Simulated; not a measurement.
# Pr2Cu2, a composed functional: a self-consistent calculation at fixed positions

Program: an electronic-structure code (development build), plane waves with its own PAW datasets. The cell is a known structure type with other elements put in, then strained and with its atoms displaced. It was generated, and needn't be a real material.

## Input

Lengths are in Å, energies in eV and positions fractional. Keys for the starting density, mixing and convergence are left out.

```yaml
crystal:
  lattice:
    - [3.718408, -0.008734, -0.005347]
    - [1.871432, -5.26856, 0.008095]
    - [0.006314, 0.009083, -4.395019]
  atoms:
    - { symbol: Pr, position: [0.135127, 0.728611, 0.732265] }
    - { symbol: Pr, position: [0.865147, 0.262691, 0.228903] }
    - { symbol: Cu, position: [0.395614, 0.191724, 0.753643] }
    - { symbol: Cu, position: [0.596389, 0.827123, 0.226987] }
kpoints:
  mp_grid: { grid: [5, 4, 4], shift: [0.0, 0.0, 0.5] }
magnetization:
  spin_polarized: false
scf:
  occupations: { method: cold, width: 0.1591 }
  lower_state_search: "off"
hamiltonian:
  pseudopotentials: { kind: paw }
  xc:
    exchange: { pbe: { weight: 1.0, kappa: 0.858, mu: 0.1799 } }
    correlation: pbe
basis:
  ecutwfc: 420
```

## Result

- Free energy: -27002.9719 eV per cell, -6750.7430 eV per atom (its zero depends on the PAW datasets)
- Energy extrapolated to zero smearing: -27002.9261 eV per cell
- Valence electrons: 64
- k-points at the start of the run: 40
- Spin: not polarised

Electrons near each atom are the smooth valence density's integral over a sphere (radii in Å: Pr 1.40, Cu 1.40). The spheres may overlap, only waves up to 11 Å⁻¹ are summed, and the values aren't ionic charges.

| Atom | Electrons |
|---|---|
| Pr 1 | 10.46 |
| Pr 2 | 10.50 |
| Cu 3 | 18.62 |
| Cu 4 | 18.60 |

Long-wave Fourier components of the smooth valence density, as its integral over the cell times exp(-iG·r), in electrons:

| h k l | d, Å | Re | Im |
|---|---|---|---|
| 0 1 0 | 5.264 | 12.2 | -0.91 |
| 0 0 1 | 4.395 | 2.98 | 0.19 |
| 1 1 0 | 3.511 | -17.8 | 1.17 |
| 1 0 0 | 3.501 | -16.1 | -0.64 |
| 0 1 -1 | 3.381 | -13.7 | 1.99 |
| 0 1 1 | 3.367 | 16.1 | -1.89 |
| 1 1 1 | 2.745 | -22.7 | -1.46 |
| 1 0 1 | 2.744 | 21.7 | 2.13 |
| 1 1 -1 | 2.741 | 18.7 | -1.79 |
| 1 0 -1 | 2.733 | -25.3 | 1.52 |
| 0 2 0 | 2.632 | -26.7 | 1.65 |
| 1 2 0 | 2.558 | -4.57 | -0.60 |
| 1 -1 0 | 2.546 | -1.57 | 0.66 |
| 0 2 -1 | 2.262 | -21.0 | 3.64 |

This state isn't known to be the ground state.
